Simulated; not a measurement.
# ScPd3B, revPBE with spin-orbit coupling: a self-consistent calculation at fixed positions

Program: an electronic-structure code (development build), plane waves with its own PAW datasets. The cell is a known structure type with other elements put in, then strained and with its atoms displaced. It was generated, and needn't be a real material.

## Input

Lengths are in Å, energies in eV and positions fractional. Keys for the starting density, mixing and convergence are left out.

```yaml
crystal:
  lattice:
    - [4.159297, 0.005861, 0.072896]
    - [0.005861, 4.201746, -0.017125]
    - [0.072896, -0.017125, 4.217949]
  atoms:
    - { symbol: Sc, position: [0.071822, 0.005448, 0.001904] }
    - { symbol: Pd, position: [0.036386, 0.457701, 0.48379], spin: 1, spin_axis: [0.01728, -0.00406, 0.99984] }
    - { symbol: Pd, position: [0.468261, 0.021336, 0.530082], spin: -1, spin_axis: [0.01728, -0.00406, 0.99984] }
    - { symbol: Pd, position: [0.538237, 0.475389, 0.975937], spin: 1, spin_axis: [0.01728, -0.00406, 0.99984] }
    - { symbol: B, position: [0.535892, 0.523575, 0.480209] }
kpoints:
  mp_grid: { grid: [4, 4, 4], shift: [0.5, 0.5, 0.0] }
magnetization:
  noncollinear: true
  spin_orbit: true
scf:
  occupations: { method: methfessel_paxton, width: 0.0104 }
hamiltonian:
  pseudopotentials: { kind: paw_fr }
  xc: revpbe
basis:
  ecutwfc: 420
```

## Result

- Free energy: -23239.1309 eV per cell, -4647.8262 eV per atom (its zero depends on the PAW datasets)
- Energy extrapolated to zero smearing: -23239.1309 eV per cell
- Valence electrons: 68
- k-points at the start of the run: 64
- Spin: spinor wavefunctions, with every site's spin moment under 0.01 μB

Electrons near each atom are the smooth valence density's integral over a sphere (radii in Å: Sc 1.40, Pd 1.40, B 1.15). The spheres may overlap, only waves up to 11 Å⁻¹ are summed, and the values aren't ionic charges.

| Atom | Electrons |
|---|---|
| Sc 1 | 9.50 |
| Pd 2 | 17.59 |
| Pd 3 | 17.62 |
| Pd 4 | 17.55 |
| B 5 | 3.24 |

Long-wave Fourier components of the smooth valence density, as its integral over the cell times exp(-iG·r), in electrons:

| h k l | d, Å | Re | Im |
|---|---|---|---|
| 0 0 1 | 4.216 | -8.17 | 3.05 |
| 0 1 0 | 4.202 | -7.78 | -7.85 |
| 1 0 0 | 4.157 | -8.71 | -5.69 |
| 1 0 1 | 3.013 | -4.60 | -0.34 |
| 0 1 -1 | 2.988 | -4.26 | 0.64 |
| 0 1 1 | 2.964 | -3.71 | 4.00 |
| 1 1 0 | 2.960 | -4.87 | -5.63 |
| 1 -1 0 | 2.951 | -3.42 | -5.34 |
| 1 0 -1 | 2.910 | -4.08 | 9.29 |
| 1 -1 1 | 2.453 | 31.5 | -6.79 |
| 1 1 1 | 2.444 | 32.1 | -1.46 |
| 1 1 -1 | 2.401 | 31.3 | -2.34 |
| 1 -1 -1 | 2.384 | 27.4 | -7.20 |
| 0 0 2 | 2.108 | 27.6 | 1.09 |

This state isn't known to be the ground state.
